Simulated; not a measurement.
# Li3CoC4, a composed functional: a self-consistent calculation at fixed positions

Program: an electronic-structure code (development build), plane waves with its own PAW datasets. The cell is a known structure type with other elements put in, then strained and with its atoms displaced. It was generated, and needn't be a real material.

## Input

Lengths are in Å, energies in eV and positions fractional. Keys for the starting density, mixing and convergence are left out.

```yaml
crystal:
  lattice:
    - [-0.053828, 3.947183, 0.002122]
    - [3.073092, -0.041642, 0.049974]
    - [1.421066, 1.949861, -5.216786]
  atoms:
    - { symbol: Li, position: [0.973627, 0.522748, 0.009421] }
    - { symbol: Li, position: [0.683285, 0.69956, 0.614767] }
    - { symbol: Li, position: [0.323088, 0.303667, 0.381224] }
    - { symbol: Co, position: [0.498977, 0.023964, 0.002834] }
    - { symbol: C, position: [0.032636, 0.872257, 0.257818] }
    - { symbol: C, position: [0.709258, 0.900974, 0.238166] }
    - { symbol: C, position: [0.976144, 0.11257, 0.746229] }
    - { symbol: C, position: [0.281882, 0.109298, 0.76084] }
kpoints:
  mp_grid: { grid: [5, 6, 4], shift: [0.5, 0.0, 0.0] }
magnetization:
  spin_polarized: false
scf:
  occupations: { method: cold, width: 0.0687 }
  lower_state_search: "off"
hamiltonian:
  pseudopotentials: { kind: paw }
  xc: { exchange: r2scan, correlation: pbe }
basis:
  ecutwfc: 500
```

## Result

- Free energy: -6750.6747 eV per cell, -843.8343 eV per atom (its zero depends on the PAW datasets)
- Energy extrapolated to zero smearing: -6750.6751 eV per cell
- Valence electrons: 42
- k-points at the start of the run: 62
- Spin: not polarised

Electrons near each atom are the smooth valence density's integral over a sphere (radii in Å: Li 1.40, Co 1.39, C 1.06). The spheres may overlap, only waves up to 11 Å⁻¹ are summed, and the values aren't ionic charges.

| Atom | Electrons |
|---|---|
| Li 1 | 4.26 |
| Li 2 | 3.73 |
| Li 3 | 3.80 |
| Co 4 | 17.99 |
| C 5 | 4.32 |
| C 6 | 4.44 |
| C 7 | 4.49 |
| C 8 | 4.56 |

Long-wave Fourier components of the smooth valence density, as its integral over the cell times exp(-iG·r), in electrons:

| h k l | d, Å | Re | Im |
|---|---|---|---|
| 0 0 1 | 5.241 | 14.3 | -0.46 |
| 1 0 0 | 3.695 | -9.18 | 0.11 |
| 1 0 1 | 3.691 | -8.73 | 0.63 |
| 0 1 0 | 2.974 | 16.5 | -1.56 |
| 0 1 1 | 2.921 | 15.0 | -1.64 |
| 0 0 2 | 2.620 | 5.66 | -0.55 |
| 1 0 -1 | 2.618 | -10.2 | -0.10 |
| 1 0 2 | 2.614 | -9.23 | 0.73 |
| 1 -1 0 | 2.456 | -5.61 | -2.37 |
| 1 1 1 | 2.392 | -5.32 | 1.77 |
| 0 1 -1 | 2.345 | 7.65 | -1.44 |
| 0 1 2 | 2.270 | 7.00 | -1.43 |
| 1 -1 1 | 2.246 | -14.2 | -1.39 |
| 1 -1 -1 | 2.203 | -14.0 | -2.65 |

This state isn't known to be the ground state.
